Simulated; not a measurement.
# SrFeO2, ωPBEh: a self-consistent calculation at fixed positions

Program: an electronic-structure code (development build), plane waves with its own PAW datasets. The cell matches entry 4124111 of the Crystallography Open Database, at 1.001 times its volume per atom.

## Input

Lengths are in Å, energies in eV and positions fractional. Keys for the starting density, mixing and convergence are left out.

```yaml
crystal:
  lattice:
    - [3.992855, 0.0, 0.0]
    - [0.0, 3.992855, 0.0]
    - [0.0, 0.0, 3.476364]
  atoms:
    - { symbol: Sr, position: [0.5, 0.5, 0.5] }
    - { symbol: Fe, position: [0.0, 0.0, 0.0], spin: 4.0 }
    - { symbol: O, position: [0.5, 0.0, 0.0] }
    - { symbol: O, position: [0.0, 0.5, 0.0] }
kpoints:
  mp_grid: { grid: [3, 3, 3], shift: [0, 0, 0] }
magnetization:
  spin_polarized: true
scf:
  occupations: { method: fermi_dirac, width: 0.011 }
hamiltonian:
  pseudopotentials: { kind: paw }
  xc: wpbeh
basis:
  ecutwfc: 420
```

## Result

The hybrid ran on the mesh above. Its free energy and density were then corrected to a 5×5×5 mesh, by adding the change that a PBE run showed between the two meshes.

- Free energy: -9164.2459 eV per cell, -2291.0615 eV per atom (its zero depends on the PAW datasets)
- Valence electrons: 38
- k-points at the start of the run: 6
- Spin: collinear
- Total spin moment of the cell: about 4.2 μB

Electrons near each atom are the smooth valence density's integral over a sphere (radii in Å: Sr 1.40, Fe 1.40, O 0.95). The spheres may overlap, only waves up to 11 Å⁻¹ are summed, and the values aren't ionic charges. The spin moments are the program's own, from other spheres that don't overlap.

| Atom | Electrons | Spin moment, μB |
|---|---|---|
| Sr 1 | 8.09 | -0.01 |
| Fe 2 | 15.66 | 3.45 |
| O 3 | 5.74 | 0.15 |
| O 4 | 5.74 | 0.15 |

Long-wave Fourier components of the smooth valence density, as its integral over the cell times exp(-iG·r), in electrons:

| h k l | d, Å | Re | Im |
|---|---|---|---|
| 0 1 0 | 3.993 | 6.61 | 0.00 |
| 1 0 0 | 3.993 | 6.61 | 0.00 |
| 0 0 1 | 3.476 | 16.6 | 0.00 |
| 1 1 0 | 2.823 | 6.44 | 0.00 |
| 1 -1 0 | 2.823 | 6.44 | 0.00 |
| 0 1 1 | 2.622 | 14.3 | 0.00 |
| 0 1 -1 | 2.622 | 14.3 | 0.00 |
| 1 0 1 | 2.622 | 14.3 | 0.00 |
| 1 0 -1 | 2.622 | 14.3 | 0.00 |
| 1 1 1 | 2.192 | -0.59 | 0.00 |
| 1 1 -1 | 2.192 | -0.59 | 0.00 |
| 1 -1 1 | 2.192 | -0.59 | 0.00 |
| 1 -1 -1 | 2.192 | -0.59 | 0.00 |
| 0 2 0 | 1.996 | 16.9 | 0.00 |

This state isn't known to be the ground state. A hybrid can settle in a wrong state on a partly filled d or f shell, so these values are doubtful.
